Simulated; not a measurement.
# Rb4Se4I2, BLYP: a self-consistent calculation at fixed positions

Program: an electronic-structure code (development build), plane waves with its own PAW datasets. The cell is a known structure type with other elements put in, then strained and with its atoms displaced. It was generated, and needn't be a real material.

## Input

Lengths are in Å, energies in eV and positions fractional. Keys for the starting density, mixing and convergence are left out.

```yaml
crystal:
  lattice:
    - [0.055349, 0.055141, 6.548337]
    - [7.862633, -0.156366, 0.061899]
    - [3.757836, 6.947138, -3.185717]
  atoms:
    - { symbol: Rb, position: [0.130743, 0.185974, 0.296885] }
    - { symbol: Rb, position: [0.893636, 0.798132, 0.711413] }
    - { symbol: Rb, position: [0.342959, 0.488008, 0.699578] }
    - { symbol: Rb, position: [0.670986, 0.477349, 0.312985] }
    - { symbol: Se, position: [0.851448, 0.246245, 0.814087] }
    - { symbol: Se, position: [0.105339, 0.712532, 0.21214] }
    - { symbol: Se, position: [0.589953, 0.061412, 0.208626] }
    - { symbol: Se, position: [0.406408, 0.939022, 0.786089] }
    - { symbol: I, position: [0.267943, 0.000525, 0.030126] }
    - { symbol: I, position: [0.749907, 0.996651, 0.989007] }
kpoints:
  mp_grid: { grid: [3, 3, 3], shift: [0.0, 0.5, 0.0] }
magnetization:
  spin_polarized: false
scf:
  occupations: { method: fermi_dirac }
  lower_state_search: "off"
hamiltonian:
  pseudopotentials: { kind: paw }
  xc: blyp
basis:
  ecutwfc: 420
```

## Result

- Free energy: -50096.5269 eV per cell, -5009.6527 eV per atom (its zero depends on the PAW datasets)
- Energy extrapolated to zero smearing: -50096.4155 eV per cell
- Valence electrons: 134
- k-points at the start of the run: 14
- Spin: not polarised

Electrons near each atom are the smooth valence density's integral over a sphere (radii in Å: Rb 1.40, Se 1.40, I 1.40). The spheres may overlap, only waves up to 11 Å⁻¹ are summed, and the values aren't ionic charges.

| Atom | Electrons |
|---|---|
| Rb 1 | 7.46 |
| Rb 2 | 7.45 |
| Rb 3 | 7.44 |
| Rb 4 | 7.46 |
| Se 5 | 15.39 |
| Se 6 | 15.09 |
| Se 7 | 15.29 |
| Se 8 | 15.13 |
| I 9 | 15.41 |
| I 10 | 15.52 |

Long-wave Fourier components of the smooth valence density, as its integral over the cell times exp(-iG·r), in electrons:

| h k l | d, Å | Re | Im |
|---|---|---|---|
| 0 0 1 | 7.048 | 37.3 | -2.23 |
| 0 1 0 | 6.985 | 45.0 | -1.46 |
| 0 1 1 | 6.747 | 42.3 | -0.23 |
| 1 0 0 | 5.977 | -2.84 | 1.83 |
| 1 0 -1 | 5.899 | 4.13 | 5.56 |
| 1 1 0 | 5.072 | 1.32 | 5.10 |
| 1 -1 -1 | 4.989 | -0.27 | 0.63 |
| 1 -1 0 | 4.149 | -31.4 | -2.68 |
| 1 1 -1 | 4.143 | -17.6 | -3.96 |
| 0 1 -1 | 4.107 | 28.6 | -2.67 |
| 1 1 1 | 4.091 | 15.9 | 5.41 |
| 1 -1 -2 | 3.999 | 34.0 | 5.40 |
| 0 1 2 | 3.962 | 25.9 | -3.91 |
| 0 2 1 | 3.928 | -9.35 | -4.47 |

This state isn't known to be the ground state.
